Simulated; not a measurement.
# Nd2B4Ru6, a composed functional: a self-consistent calculation at fixed positions

Program: an electronic-structure code (development build), plane waves with its own PAW datasets. The cell is a slab in vacuum. It was generated, and needn't be a real material.

## Input

Lengths are in Å, energies in eV and positions fractional. Keys for the starting density, mixing and convergence are left out.

```yaml
crystal:
  lattice:
    - [5.612822, 0.0, 0.0]
    - [-2.742281, -4.813753, 0.0]
    - [0.0, 0.0, 21.563089]
  atoms:
    - { symbol: Nd, position: [0.022773, 0.02653, 0.095677], spin: 3.0 }
    - { symbol: Nd, position: [0.9939, 0.969521, 0.247443], spin: 3.0 }
    - { symbol: B, position: [0.662411, 0.301653, 0.102808] }
    - { symbol: B, position: [0.665041, 0.346515, 0.249458] }
    - { symbol: B, position: [0.368929, 0.691667, 0.104937] }
    - { symbol: B, position: [0.349849, 0.657815, 0.240966] }
    - { symbol: Ru, position: [0.993735, 0.494407, 0.031447], spin: 2.0 }
    - { symbol: Ru, position: [0.023329, 0.498287, 0.187154], spin: 2.0 }
    - { symbol: Ru, position: [0.498143, 0.555179, 0.042601], spin: 2.0 }
    - { symbol: Ru, position: [0.510305, 0.531537, 0.163977], spin: 2.0 }
    - { symbol: Ru, position: [0.512888, 0.980378, 0.033907], spin: 2.0 }
    - { symbol: Ru, position: [0.468464, 0.012067, 0.189185], spin: 2.0 }
kpoints:
  mp_grid: { grid: [4, 4, 1], shift: [0.0, 0.5, 0.0] }
magnetization:
  spin_polarized: true
scf:
  occupations: { method: cold, width: 0.0871 }
hamiltonian:
  pseudopotentials: { kind: paw }
  xc: { exchange: b88, correlation: lda }
basis:
  ecutwfc: 420
```

## Result

- Free energy: -51155.3839 eV per cell, -4262.9487 eV per atom (its zero depends on the PAW datasets)
- Energy extrapolated to zero smearing: -51155.3851 eV per cell
- Valence electrons: 136
- k-points at the start of the run: 8
- Spin: collinear
- Total spin moment of the cell: about 5.3 μB

Electrons near each atom are the smooth valence density's integral over a sphere (radii in Å: Nd 1.40, B 1.15, Ru 1.40). The spheres may overlap, only waves up to 11 Å⁻¹ are summed, and the values aren't ionic charges. The spin moments are the program's own, from other spheres that don't overlap.

| Atom | Electrons | Spin moment, μB |
|---|---|---|
| Nd 1 | 11.63 | 3.10 |
| Nd 2 | 11.60 | 3.30 |
| B 3 | 2.86 | 0.01 |
| B 4 | 2.62 | 0.01 |
| B 5 | 3.62 | 0.01 |
| B 6 | 2.97 | 0.01 |
| Ru 7 | 15.04 | -0.29 |
| Ru 8 | 15.42 | -0.10 |
| Ru 9 | 15.58 | -0.21 |
| Ru 10 | 15.59 | -0.14 |
| Ru 11 | 15.40 | -0.19 |
| Ru 12 | 15.49 | -0.11 |

Long-wave Fourier components of the smooth valence density, as its integral over the cell times exp(-iG·r), in electrons:

| h k l | d, Å | Re | Im |
|---|---|---|---|
| 0 0 1 | 21.563 | 82.9 | -84.5 |
| 0 0 2 | 10.781 | -0.32 | -73.5 |
| 0 0 3 | 7.188 | -13.4 | -15.8 |
| 0 0 4 | 5.391 | 21.2 | -1.64 |
| 1 0 0 | 4.877 | -11.1 | -2.93 |
| 1 -1 0 | 4.821 | -10.3 | 6.47 |
| 0 1 0 | 4.814 | -9.40 | 7.23 |
| 1 0 1 | 4.757 | -15.9 | 2.32 |
| 1 0 -1 | 4.757 | -9.30 | -4.20 |
| 1 -1 1 | 4.705 | -9.03 | 9.98 |
| 1 -1 -1 | 4.705 | -10.5 | 5.49 |
| 0 1 1 | 4.698 | -7.83 | 7.03 |
| 0 1 -1 | 4.698 | -14.9 | 2.89 |
| 1 0 2 | 4.444 | -11.9 | 14.0 |

This state isn't known to be the ground state. An open f shell has many self-consistent states, and a run often ends in a higher one.
